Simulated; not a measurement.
# SrBi2O6, PBE: a self-consistent calculation at fixed positions

Program: an electronic-structure code (development build), plane waves with its own PAW datasets. The cell is disordered. It was generated, and needn't be a real material.

## Input

Lengths are in Å, energies in eV and positions fractional. Keys for the starting density, mixing and convergence are left out.

```yaml
crystal:
  lattice:
    - [5.261533, 0.314213, -0.702415]
    - [-0.272318, 5.239036, 0.327501]
    - [-0.930123, 0.056821, 5.910936]
  atoms:
    - { symbol: Sr, position: [0.235248, 0.305774, 0.648148] }
    - { symbol: Bi, position: [0.063627, 0.688732, 0.127674] }
    - { symbol: Bi, position: [0.606782, 0.08762, 0.292365] }
    - { symbol: O, position: [0.041716, 0.166897, 0.174316] }
    - { symbol: O, position: [0.652913, 0.657459, 0.712566] }
    - { symbol: O, position: [0.596578, 0.514929, 0.045269] }
    - { symbol: O, position: [0.962177, 0.846665, 0.694009] }
    - { symbol: O, position: [0.826548, 0.337216, 0.876312] }
    - { symbol: O, position: [0.699599, 0.984948, 0.855253] }
kpoints:
  mp_grid: { grid: [4, 4, 3], shift: [0.0, 0.0, 0.0] }
magnetization:
  spin_polarized: false
scf:
  occupations: { method: gaussian, width: 0.1012 }
  lower_state_search: "off"
hamiltonian:
  pseudopotentials: { kind: paw }
  xc: pbe
basis:
  ecutwfc: 420
```

## Result

- Free energy: -31726.0099 eV per cell, -3525.1122 eV per atom (its zero depends on the PAW datasets)
- Energy extrapolated to zero smearing: -31725.9899 eV per cell
- Valence electrons: 76
- k-points at the start of the run: 26
- Spin: not polarised

Electrons near each atom are the smooth valence density's integral over a sphere (radii in Å: Sr 1.40, Bi 1.40, O 0.95). The spheres may overlap, only waves up to 11 Å⁻¹ are summed, and the values aren't ionic charges.

| Atom | Electrons |
|---|---|
| Sr 1 | 7.93 |
| Bi 2 | 12.47 |
| Bi 3 | 12.52 |
| O 4 | 5.42 |
| O 5 | 5.27 |
| O 6 | 5.36 |
| O 7 | 5.35 |
| O 8 | 5.31 |
| O 9 | 5.31 |

Long-wave Fourier components of the smooth valence density, as its integral over the cell times exp(-iG·r), in electrons:

| h k l | d, Å | Re | Im |
|---|---|---|---|
| 0 0 1 | 5.719 | 12.7 | -1.91 |
| 0 1 0 | 5.239 | 3.10 | -1.43 |
| 1 0 0 | 5.098 | 5.96 | 12.9 |
| 1 0 -1 | 4.493 | 10.6 | 5.89 |
| 0 1 1 | 4.032 | -9.45 | -1.38 |
| 0 1 -1 | 3.714 | -3.12 | 9.53 |
| 1 1 0 | 3.696 | -2.87 | 12.0 |
| 1 -1 0 | 3.612 | -0.39 | -0.65 |
| 1 -1 -1 | 3.488 | -2.17 | -19.6 |
| 1 0 1 | 3.360 | 0.58 | 6.01 |
| 1 1 -1 | 3.338 | 0.65 | 0.51 |
| 1 1 1 | 2.913 | 13.6 | -5.24 |
| 1 0 -2 | 2.866 | 12.9 | 7.98 |
| 0 0 2 | 2.859 | -14.8 | -10.1 |

This state isn't known to be the ground state.
